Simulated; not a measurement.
# Br6C2H2, PBE: a self-consistent calculation at fixed positions

Program: an electronic-structure code (development build), plane waves with its own PAW datasets. The cell is a slab in vacuum. It was generated, and needn't be a real material.

## Input

Lengths are in Å, energies in eV and positions fractional. Keys for the starting density, mixing and convergence are left out.

```yaml
crystal:
  lattice:
    - [6.240616, 0.0, 0.0]
    - [-0.349183, 7.176029, 0.0]
    - [0.0, 0.0, 15.956739]
  atoms:
    - { symbol: Br, position: [0.545141, 0.005292, 0.069524] }
    - { symbol: Br, position: [0.416157, 0.513585, 0.2035] }
    - { symbol: Br, position: [0.629223, 0.014222, 0.316429] }
    - { symbol: Br, position: [0.965665, 0.509002, 0.29689] }
    - { symbol: Br, position: [0.079459, 0.004776, 0.161437] }
    - { symbol: Br, position: [0.87894, 0.503998, 0.051664] }
    - { symbol: C, position: [0.244979, 0.082267, 0.060573] }
    - { symbol: C, position: [0.252343, 0.590165, 0.305099] }
    - { symbol: H, position: [0.257237, 0.232506, 0.062639] }
    - { symbol: H, position: [0.253223, 0.738569, 0.304863] }
kpoints:
  mp_grid: { grid: [3, 3, 1], shift: [0.5, 0.0, 0.0] }
magnetization:
  spin_polarized: false
scf:
  occupations: { method: fermi_dirac }
  lower_state_search: "off"
hamiltonian:
  pseudopotentials: { kind: paw }
  xc: pbe
basis:
  ecutwfc: 420
```

## Result

- Free energy: -17226.8066 eV per cell, -1722.6807 eV per atom (its zero depends on the PAW datasets)
- Energy extrapolated to zero smearing: -17226.6116 eV per cell
- Valence electrons: 52
- k-points at the start of the run: 5
- Spin: not polarised

Electrons near each atom are the smooth valence density's integral over a sphere (radii in Å: Br 1.40, C 1.06, H 0.66). The spheres may overlap, only waves up to 11 Å⁻¹ are summed, and the values aren't ionic charges.

| Atom | Electrons |
|---|---|
| Br 1 | 6.00 |
| Br 2 | 6.00 |
| Br 3 | 5.86 |
| Br 4 | 6.14 |
| Br 5 | 6.02 |
| Br 6 | 5.85 |
| C 7 | 3.74 |
| C 8 | 3.85 |
| H 9 | 0.86 |
| H 10 | 0.88 |

Long-wave Fourier components of the smooth valence density, as its integral over the cell times exp(-iG·r), in electrons:

| h k l | d, Å | Re | Im |
|---|---|---|---|
| 0 0 1 | 15.957 | 16.2 | -36.3 |
| 0 0 2 | 7.978 | -8.35 | -9.51 |
| 0 1 0 | 7.176 | 0.16 | 0.23 |
| 0 1 1 | 6.545 | 5.76 | -1.37 |
| 0 1 -1 | 6.545 | 2.38 | -4.89 |
| 1 0 0 | 6.233 | 0.34 | -3.06 |
| 1 0 1 | 5.806 | -3.16 | -1.66 |
| 1 0 -1 | 5.806 | 4.09 | -1.48 |
| 0 1 2 | 5.335 | 2.99 | -9.11 |
| 0 1 -2 | 5.335 | 9.09 | 1.31 |
| 0 0 3 | 5.319 | 9.34 | -3.27 |
| 1 0 2 | 4.912 | -3.81 | 3.47 |
| 1 0 -2 | 4.912 | 3.94 | 3.86 |
| 1 -1 0 | 4.823 | -8.50 | 0.28 |

This state isn't known to be the ground state.
